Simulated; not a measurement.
# AuCl4, BLYP: a self-consistent calculation at fixed positions

Program: an electronic-structure code (development build), plane waves with its own PAW datasets. The system is an isolated atom, molecule or cluster in a periodic box.

## Input

Lengths are in Å, energies in eV and positions fractional. Keys for the starting density, mixing and convergence are left out.

```yaml
crystal:
  lattice:
    - [13.029724, 0.0, 0.0]
    - [0.0, 13.329526, 0.0]
    - [0.0, 0.0, 10.512776]
  atoms:
    - { symbol: Au, position: [0.495961741, 0.500820672, 0.504322239] }
    - { symbol: Cl, position: [0.656023859, 0.412673482, 0.42633022] }
    - { symbol: Cl, position: [0.580636487, 0.663760422, 0.472408619] }
    - { symbol: Cl, position: [0.343976141, 0.580326812, 0.57366978] }
    - { symbol: Cl, position: [0.413227844, 0.336239578, 0.521163286] }
kpoints:
  mp_grid: { grid: [1, 1, 1], shift: [0.0, 0.0, 0.0] }
magnetization:
  spin_polarized: false
scf:
  occupations: { method: gaussian, width: 0.0116 }
  lower_state_search: "off"
hamiltonian:
  pseudopotentials: { kind: paw }
  xc: blyp
total_charge: 1
basis:
  ecutwfc: 420
```

## Result

- Free energy: -17506.5271 eV per cell, -3501.3054 eV per atom (its zero depends on the PAW datasets)
- Energy extrapolated to zero smearing: -17506.5192 eV per cell
- Valence electrons: 46
- k-points at the start of the run: 1
- Spin: not polarised

Electrons near each atom are the smooth valence density's integral over a sphere (radii in Å: Au 1.40, Cl 1.28). The spheres may overlap, only waves up to 11 Å⁻¹ are summed, and the values aren't ionic charges.

| Atom | Electrons |
|---|---|
| Au 1 | 17.58 |
| Cl 2 | 5.86 |
| Cl 3 | 5.89 |
| Cl 4 | 5.94 |
| Cl 5 | 5.89 |

Long-wave Fourier components of the smooth valence density, as its integral over the cell times exp(-iG·r), in electrons:

| h k l | d, Å | Re | Im |
|---|---|---|---|
| 0 1 0 | 13.329 | -36.4 | -0.16 |
| 1 0 0 | 13.030 | -36.9 | -0.68 |
| 0 0 1 | 10.513 | -42.1 | 0.23 |
| 1 1 0 | 9.318 | 29.3 | 0.61 |
| 1 -1 0 | 9.318 | 29.7 | 0.74 |
| 0 1 1 | 8.255 | 32.3 | -0.25 |
| 0 1 -1 | 8.255 | 34.6 | 0.55 |
| 1 0 1 | 8.182 | 39.7 | 0.43 |
| 1 0 -1 | 8.182 | 28.7 | 0.90 |
| 1 1 1 | 6.973 | -31.0 | -0.23 |
| 1 1 -1 | 6.973 | -22.7 | -0.95 |
| 1 -1 1 | 6.973 | -32.5 | -0.31 |
| 1 -1 -1 | 6.973 | -23.6 | -1.07 |
| 0 2 0 | 6.665 | 17.2 | 0.09 |

This state isn't known to be the ground state.
